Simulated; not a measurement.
# Ba2Ge2O6, PBE: a self-consistent calculation at fixed positions

Program: an electronic-structure code (development build), plane waves with its own PAW datasets. The cell is a known structure type with other elements put in, at an estimated volume. It was generated, and needn't be a real material.

## Input

Lengths are in Å, energies in eV and positions fractional. Keys for the starting density, mixing and convergence are left out.

```yaml
crystal:
  lattice:
    - [2.745367, 4.755114, 0.0]
    - [-2.745367, 4.755114, 0.0]
    - [-2.745367, 1.585034, 5.094289]
  atoms:
    - { symbol: Ba, position: [0.359, 0.282, 0.077] }
    - { symbol: Ba, position: [0.641, 0.718, 0.923] }
    - { symbol: Ge, position: [0.15363, 0.69274, 0.46089] }
    - { symbol: Ge, position: [0.84637, 0.30726, 0.53911] }
    - { symbol: O, position: [0.5606, 0.2231, 0.7308] }
    - { symbol: O, position: [0.2163, 0.8298, 0.7308] }
    - { symbol: O, position: [0.9539, 0.4855, 0.7308] }
    - { symbol: O, position: [0.4394, 0.7769, 0.2692] }
    - { symbol: O, position: [0.7837, 0.1702, 0.2692] }
    - { symbol: O, position: [0.0461, 0.5145, 0.2692] }
kpoints:
  mp_grid: { grid: [4, 5, 4], shift: [0.0, 0.5, 0.0] }
magnetization:
  spin_polarized: false
scf:
  occupations: { method: fermi_dirac }
  lower_state_search: "off"
hamiltonian:
  pseudopotentials: { kind: paw }
  xc: pbe
basis:
  ecutwfc: 420
```

## Result

- Free energy: -23892.9208 eV per cell, -2389.2921 eV per atom (its zero depends on the PAW datasets)
- Energy extrapolated to zero smearing: -23892.9208 eV per cell
- Valence electrons: 84
- k-points at the start of the run: 42
- Spin: not polarised

Electrons near each atom are the smooth valence density's integral over a sphere (radii in Å: Ba 1.40, Ge 1.40, O 0.95). The spheres may overlap, only waves up to 11 Å⁻¹ are summed, and the values aren't ionic charges.

| Atom | Electrons |
|---|---|
| Ba 1 | 7.86 |
| Ba 2 | 7.86 |
| Ge 3 | 13.03 |
| Ge 4 | 13.03 |
| O 5 | 5.69 |
| O 6 | 5.69 |
| O 7 | 5.69 |
| O 8 | 5.69 |
| O 9 | 5.69 |
| O 10 | 5.69 |

Long-wave Fourier components of the smooth valence density, as the integral over the cell of the density times exp(-iG·r), in electrons:

| h k l | d, Å | Re | Im |
|---|---|---|---|
| 0 0 1 | 5.094 | -15.0 | 0.00 |
| 1 0 0 | 4.540 | 7.77 | 0.00 |
| 1 1 0 | 4.540 | 7.77 | 0.00 |
| 0 1 1 | 4.540 | 7.77 | 0.00 |
| 0 1 0 | 4.037 | -13.4 | 0.00 |
| 1 0 -1 | 4.037 | -13.4 | 0.00 |
| 1 1 1 | 4.037 | -13.4 | 0.00 |
| 1 1 -1 | 2.978 | -18.0 | 0.00 |
| 0 1 2 | 2.978 | -18.0 | 0.00 |
| 1 0 1 | 2.978 | -18.0 | 0.00 |
| 2 1 0 | 2.745 | 11.9 | 0.00 |
| 1 2 1 | 2.745 | 11.9 | 0.00 |
| 1 -1 -1 | 2.745 | 11.9 | 0.00 |
| 0 1 -1 | 2.571 | 2.12 | 0.00 |

This state isn't known to be the ground state.
